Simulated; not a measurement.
# BaTiO3Rh3Sc, PBE: a self-consistent calculation at fixed positions

Program: an electronic-structure code (development build), plane waves with its own PAW datasets. The cell is a stack of two films. It was generated, and needn't be a real material.

## Input

Lengths are in Å, energies in eV and positions fractional. Keys for the starting density, mixing and convergence are left out.

```yaml
crystal:
  lattice:
    - [3.969488, -0.043853, -0.039271]
    - [0.049609, -4.063954, -0.043253]
    - [-0.089411, 0.098348, 9.200782]
  atoms:
    - { symbol: Ba, position: [0.474533, 0.039152, 0.329635] }
    - { symbol: Ti, position: [0.959012, 0.521082, 0.095817] }
    - { symbol: O, position: [0.022352, 0.045067, 0.12337] }
    - { symbol: O, position: [0.49581, 0.555511, 0.109223] }
    - { symbol: O, position: [0.01453, 0.509704, 0.355043] }
    - { symbol: Rh, position: [0.525784, 0.951922, 0.635921] }
    - { symbol: Rh, position: [0.57166, 0.462638, 0.824146] }
    - { symbol: Rh, position: [0.069674, 0.993848, 0.834677] }
    - { symbol: Sc, position: [0.077392, 0.499779, 0.616127] }
kpoints:
  mp_grid: { grid: [5, 5, 2], shift: [0.0, 0.5, 0.5] }
magnetization:
  spin_polarized: false
scf:
  occupations: { method: fermi_dirac }
  lower_state_search: "off"
hamiltonian:
  pseudopotentials: { kind: paw }
  xc: pbe
basis:
  ecutwfc: 420
```

## Result

- Free energy: -31501.3800 eV per cell, -3500.1533 eV per atom (its zero depends on the PAW datasets)
- Energy extrapolated to zero smearing: -31501.2722 eV per cell
- Valence electrons: 102
- k-points at the start of the run: 25
- Spin: not polarised

Electrons near each atom are the smooth valence density's integral over a sphere (radii in Å: Ba 1.40, Ti 1.40, O 0.95, Rh 1.40, Sc 1.40). The spheres may overlap, only waves up to 11 Å⁻¹ are summed, and the values aren't ionic charges.

| Atom | Electrons |
|---|---|
| Ba 1 | 7.46 |
| Ti 2 | 11.26 |
| O 3 | 5.62 |
| O 4 | 5.65 |
| O 5 | 5.54 |
| Rh 6 | 16.35 |
| Rh 7 | 16.14 |
| Rh 8 | 16.07 |
| Sc 9 | 9.64 |

Long-wave Fourier components of the smooth valence density, as its integral over the cell times exp(-iG·r), in electrons:

| h k l | d, Å | Re | Im |
|---|---|---|---|
| 0 0 1 | 9.198 | 7.33 | 20.8 |
| 0 0 2 | 4.599 | -16.2 | -7.81 |
| 0 1 0 | 4.062 | -3.47 | 1.85 |
| 1 0 0 | 3.968 | 2.34 | -1.33 |
| 0 1 -1 | 3.745 | -6.84 | -10.0 |
| 0 1 1 | 3.688 | -8.19 | 6.13 |
| 1 0 -1 | 3.669 | 9.13 | 12.6 |
| 1 0 1 | 3.618 | 9.24 | -6.98 |
| 0 1 -2 | 3.077 | -11.6 | -0.13 |
| 0 0 3 | 3.066 | -7.80 | -6.62 |
| 1 0 -2 | 3.033 | 4.68 | -0.86 |
| 0 1 2 | 3.014 | 1.36 | 3.84 |
| 1 0 2 | 2.976 | 6.16 | 0.68 |
| 1 1 0 | 2.872 | -2.36 | -7.97 |

This state isn't known to be the ground state.
